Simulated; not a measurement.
# Al4C3, a composed functional: a self-consistent calculation at fixed positions

Program: an electronic-structure code (development build), plane waves with its own PAW datasets. The cell is strained, with displaced atoms. It was generated, and needn't be a real material.

## Input

Lengths are in Å, energies in eV and positions fractional. Keys for the starting density, mixing and convergence are left out.

```yaml
crystal:
  lattice:
    - [3.31239, 0.000369, 0.00325]
    - [-1.655875, 2.867553, -0.002059]
    - [-1.64796, 0.954475, 8.296557]
  atoms:
    - { symbol: Al, position: [0.130939, 0.890408, 0.39564] }
    - { symbol: Al, position: [0.874133, 0.140218, 0.62452] }
    - { symbol: C, position: [0.324336, 0.874551, 0.646914] }
    - { symbol: C, position: [0.771966, 0.173141, 0.373937] }
    - { symbol: Al, position: [0.328619, 0.764191, 0.868572] }
    - { symbol: Al, position: [0.715521, 0.357735, 0.143114] }
    - { symbol: C, position: [0.023161, 0.044394, 0.025004] }
kpoints:
  mp_grid: { grid: [4, 4, 1], shift: [0, 0, 0] }
magnetization:
  spin_polarized: false
scf:
  occupations: { method: fermi_dirac }
hamiltonian:
  pseudopotentials: { kind: paw }
  xc: { exchange: pbesol, correlation: pbesol, exx: { coeff: 0.177 } }
basis:
  ecutwfc: 420
```

## Result

The hybrid ran on the mesh above. Its free energy and density were then corrected to a 6×6×2 mesh, by adding the change that a PBEsol run showed between the two meshes.

- Free energy: -2851.6797 eV per cell, -407.3828 eV per atom (its zero depends on the PAW datasets)
- Valence electrons: 24
- k-points at the start of the run: 10
- Spin: not polarised

Electrons near each atom are the smooth valence density's integral over a sphere (radii in Å: Al 1.40, C 1.06). The spheres may overlap, only waves up to 11 Å⁻¹ are summed, and the values aren't ionic charges.

| Atom | Electrons |
|---|---|
| Al 1 | 3.35 |
| Al 2 | 3.56 |
| C 3 | 4.30 |
| C 4 | 4.22 |
| Al 5 | 2.55 |
| Al 6 | 2.67 |
| C 7 | 3.78 |

Long-wave Fourier components of the smooth valence density, as its integral over the cell times exp(-iG·r), in electrons:

| h k l | d, Å | Re | Im |
|---|---|---|---|
| 0 0 1 | 8.298 | -1.78 | -0.17 |
| 0 0 2 | 4.149 | 2.06 | -0.89 |
| 1 0 0 | 2.850 | 1.76 | -0.07 |
| 0 1 0 | 2.849 | 5.55 | -1.06 |
| 1 -1 -1 | 2.849 | 3.92 | 0.62 |
| 1 -1 0 | 2.796 | -2.58 | 0.84 |
| 1 0 -1 | 2.794 | -1.35 | 0.88 |
| 0 1 1 | 2.794 | -3.27 | 0.35 |
| 0 0 3 | 2.766 | 5.93 | -1.91 |
| 1 0 1 | 2.607 | 5.23 | -2.00 |
| 0 1 -1 | 2.605 | 2.76 | -0.42 |
| 1 -1 -2 | 2.603 | 4.25 | 0.77 |
| 1 -1 1 | 2.487 | 5.10 | -0.98 |
| 0 1 2 | 2.485 | 3.90 | -1.74 |

This state isn't known to be the ground state.
